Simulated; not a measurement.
# RuPt3, HSE06: a self-consistent calculation at fixed positions

Program: an electronic-structure code (development build), plane waves with its own PAW datasets. The cell is a known structure type with other elements put in, then strained and with its atoms displaced. It was generated, and needn't be a real material.

## Input

Lengths are in Å, energies in eV and positions fractional. Keys for the starting density, mixing and convergence are left out.

```yaml
crystal:
  lattice:
    - [3.957194, 0.001145, -0.003204]
    - [0.001145, 3.955992, -0.004695]
    - [-0.003204, -0.004695, 3.952409]
  atoms:
    - { symbol: Ru, position: [0.971884, 0.028102, 0.008072] }
    - { symbol: Pt, position: [0.973638, 0.506311, 0.48619] }
    - { symbol: Pt, position: [0.540882, 0.949525, 0.537777] }
    - { symbol: Pt, position: [0.54063, 0.463405, 0.018651] }
kpoints:
  mp_grid: { grid: [3, 3, 3], shift: [0, 0, 0] }
magnetization:
  spin_polarized: false
scf:
  occupations: { method: fermi_dirac }
hamiltonian:
  pseudopotentials: { kind: paw }
  xc: hse06
basis:
  ecutwfc: 420
```

## Result

The hybrid ran on the mesh above. Its free energy and density were then corrected to a 5×5×5 mesh, by adding the change that a PBE run showed between the two meshes.

- Free energy: -43454.1543 eV per cell, -10863.5386 eV per atom (its zero depends on the PAW datasets)
- Valence electrons: 70
- k-points at the start of the run: 14
- Spin: not polarised

Electrons near each atom are the smooth valence density's integral over a sphere (radii in Å: Ru 1.40, Pt 1.40). The spheres may overlap, only waves up to 11 Å⁻¹ are summed, and the values aren't ionic charges.

| Atom | Electrons |
|---|---|
| Ru 1 | 15.19 |
| Pt 2 | 17.18 |
| Pt 3 | 17.17 |
| Pt 4 | 17.19 |

Long-wave Fourier components of the smooth valence density, as its integral over the cell times exp(-iG·r), in electrons:

| h k l | d, Å | Re | Im |
|---|---|---|---|
| 1 0 0 | 3.957 | -1.01 | 11.0 |
| 0 1 0 | 3.956 | -2.00 | -0.44 |
| 0 0 1 | 3.952 | -1.21 | -0.17 |
| 0 1 -1 | 2.799 | 0.83 | -11.2 |
| 1 0 -1 | 2.799 | -1.26 | 2.46 |
| 1 1 0 | 2.799 | -1.07 | -2.12 |
| 1 -1 0 | 2.797 | -1.02 | 1.84 |
| 1 0 1 | 2.794 | -1.42 | -2.50 |
| 0 1 1 | 2.793 | -1.31 | -3.50 |
| 1 1 -1 | 2.287 | 30.1 | 3.67 |
| 1 -1 1 | 2.284 | 26.1 | -5.79 |
| 1 -1 -1 | 2.283 | 29.0 | -1.73 |
| 1 1 1 | 2.281 | 30.0 | -1.19 |
| 2 0 0 | 1.979 | 22.1 | -2.12 |

This state isn't known to be the ground state.
